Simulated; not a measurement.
# Pb2Cu2F2, LDA: a self-consistent calculation at fixed positions

Program: an electronic-structure code (development build), plane waves with its own PAW datasets. The cell is a known structure type with other elements put in, then strained and with its atoms displaced. It was generated, and needn't be a real material.

## Input

Lengths are in Å, energies in eV and positions fractional. Keys for the starting density, mixing and convergence are left out.

```yaml
crystal:
  lattice:
    - [3.775333, 0.060042, -0.127012]
    - [0.060042, 3.654173, 0.000703]
    - [-0.263771, 0.00146, 7.607733]
  atoms:
    - { symbol: Pb, position: [0.244796, 0.239361, 0.165618] }
    - { symbol: Pb, position: [0.738018, 0.7505, 0.834118] }
    - { symbol: Cu, position: [0.253059, 0.248652, 0.662428], spin: 1, spin_axis: [0.15215, -0.63716, -0.75557] }
    - { symbol: Cu, position: [0.738752, 0.745563, 0.337663], spin: 1, spin_axis: [-0.34284, -0.09032, 0.93504] }
    - { symbol: F, position: [0.745895, 0.248016, 0.00375] }
    - { symbol: F, position: [0.251132, 0.760937, 0.99328] }
kpoints:
  mp_grid: { grid: [5, 5, 3], shift: [0.0, 0.5, 0.5] }
magnetization:
  noncollinear: true
  spin_orbit: false
scf:
  occupations: { method: methfessel_paxton, width: 0.0695 }
hamiltonian:
  pseudopotentials: { kind: paw }
  xc: lda
basis:
  ecutwfc: 420
```

## Result

- Free energy: -37899.0461 eV per cell, -6316.5077 eV per atom (its zero depends on the PAW datasets)
- Energy extrapolated to zero smearing: -37899.0461 eV per cell
- Valence electrons: 80
- k-points at the start of the run: 38
- Spin: spinor wavefunctions, with every site's spin moment under 0.01 μB

Electrons near each atom are the smooth valence density's integral over a sphere (radii in Å: Pb 1.40, Cu 1.40, F 0.96). The spheres may overlap, only waves up to 11 Å⁻¹ are summed, and the values aren't ionic charges.

| Atom | Electrons |
|---|---|
| Pb 1 | 12.13 |
| Pb 2 | 12.13 |
| Cu 3 | 18.24 |
| Cu 4 | 18.24 |
| F 5 | 6.79 |
| F 6 | 6.79 |

Long-wave Fourier components of the smooth valence density, as its integral over the cell times exp(-iG·r), in electrons:

| h k l | d, Å | Re | Im |
|---|---|---|---|
| 0 0 1 | 7.595 | 6.92 | 0.14 |
| 0 0 2 | 3.797 | -11.8 | 0.21 |
| 1 0 0 | 3.767 | -2.03 | -0.06 |
| 0 1 0 | 3.653 | 0.79 | 0.00 |
| 1 0 -1 | 3.470 | -11.7 | 0.10 |
| 0 1 1 | 3.294 | 12.3 | 0.02 |
| 0 1 -1 | 3.289 | -10.6 | -0.06 |
| 1 0 1 | 3.287 | 12.5 | -0.10 |
| 1 0 -2 | 2.771 | 36.7 | 1.30 |
| 1 1 0 | 2.666 | -30.3 | -2.49 |
| 0 1 2 | 2.635 | -35.9 | -0.80 |
| 0 1 -2 | 2.630 | 36.5 | 0.73 |
| 1 0 2 | 2.587 | -33.8 | -1.17 |
| 1 -1 0 | 2.581 | 29.6 | 0.11 |

This state isn't known to be the ground state.
